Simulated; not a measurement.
# SnLi8O6, r2SCAN: a self-consistent calculation at fixed positions

Program: an electronic-structure code (development build), plane waves with its own PAW datasets. The cell is a slab in vacuum. It was generated, and needn't be a real material.

## Input

Lengths are in Å, energies in eV and positions fractional. Keys for the starting density, mixing and convergence are left out.

```yaml
crystal:
  lattice:
    - [5.985333, 0.0, 0.0]
    - [-0.423953, 5.437509, 0.0]
    - [0.0, 0.0, 20.65822162]
  atoms:
    - { symbol: Sn, position: [0.83303, 0.808419, 0.47764685] }
    - { symbol: Li, position: [0.928988, 0.95607, 0.58854154] }
    - { symbol: Li, position: [0.067134, 0.476045, 0.51174833] }
    - { symbol: Li, position: [0.2196, 0.994133, 0.45736412] }
    - { symbol: Li, position: [0.335269, 0.168358, 0.57551077] }
    - { symbol: Li, position: [0.585587, 0.132805, 0.4456621] }
    - { symbol: Li, position: [0.442913, 0.631577, 0.50953556] }
    - { symbol: Li, position: [0.97286, 0.300985, 0.41145846] }
    - { symbol: Li, position: [0.716276, 0.349137, 0.56097281] }
    - { symbol: O, position: [0.023702, 0.100981, 0.51259285] }
    - { symbol: O, position: [0.886595, 0.630066, 0.55961205] }
    - { symbol: O, position: [0.143629, 0.658266, 0.45679884] }
    - { symbol: O, position: [0.657234, 0.465659, 0.45838912] }
    - { symbol: O, position: [0.363702, 0.454394, 0.58368489] }
    - { symbol: O, position: [0.55384, 0.929463, 0.51633733] }
kpoints:
  mp_grid: { grid: [3, 4, 1], shift: [0.5, 0.5, 0.0] }
magnetization:
  spin_polarized: false
scf:
  occupations: { method: methfessel_paxton, width: 0.1038 }
  lower_state_search: "off"
hamiltonian:
  pseudopotentials: { kind: paw }
  xc: r2scan
efield:
  axis: 3
  dipole_correction: true
basis:
  ecutwfc: 500
```

## Result

- Free energy: -11093.6705 eV per cell, -739.5780 eV per atom (its zero depends on the PAW datasets)
- Energy extrapolated to zero smearing: -11093.6748 eV per cell
- Valence electrons: 74
- k-points at the start of the run: 6
- Spin: not polarised

Electrons near each atom are the smooth valence density's integral over a sphere (radii in Å: Sn 1.40, Li 1.40, O 0.95). The spheres may overlap, only waves up to 11 Å⁻¹ are summed, and the values aren't ionic charges.

| Atom | Electrons |
|---|---|
| Sn 1 | 12.88 |
| Li 2 | 3.48 |
| Li 3 | 5.44 |
| Li 4 | 3.88 |
| Li 5 | 4.13 |
| Li 6 | 3.66 |
| Li 7 | 4.51 |
| Li 8 | 2.50 |
| Li 9 | 3.33 |
| O 10 | 5.75 |
| O 11 | 5.79 |
| O 12 | 5.72 |
| O 13 | 5.64 |
| O 14 | 5.58 |
| O 15 | 5.73 |

Long-wave Fourier components of the smooth valence density, as the integral over the cell of the density times exp(-iG·r), in electrons:

| h k l | d, Å | Re | Im |
|---|---|---|---|
| 0 0 1 | 20.658 | -69.8 | 2.38 |
| 0 0 2 | 10.329 | 58.3 | -3.58 |
| 0 0 3 | 6.886 | -42.5 | 2.87 |
| 1 0 0 | 5.967 | 8.00 | 9.51 |
| 1 0 1 | 5.733 | -5.84 | -11.2 |
| 1 0 -1 | 5.733 | -9.61 | -7.87 |
| 0 1 0 | 5.438 | -3.71 | 10.3 |
| 0 1 1 | 5.258 | 4.04 | -12.1 |
| 0 1 -1 | 5.258 | 1.42 | -8.87 |
| 1 0 2 | 5.167 | 3.75 | 12.2 |
| 1 0 -2 | 5.167 | 10.1 | 6.67 |
| 0 0 4 | 5.165 | 25.9 | -0.23 |
| 0 1 2 | 4.811 | -2.70 | 13.5 |
| 0 1 -2 | 4.811 | 2.48 | 8.25 |

This state isn't known to be the ground state.
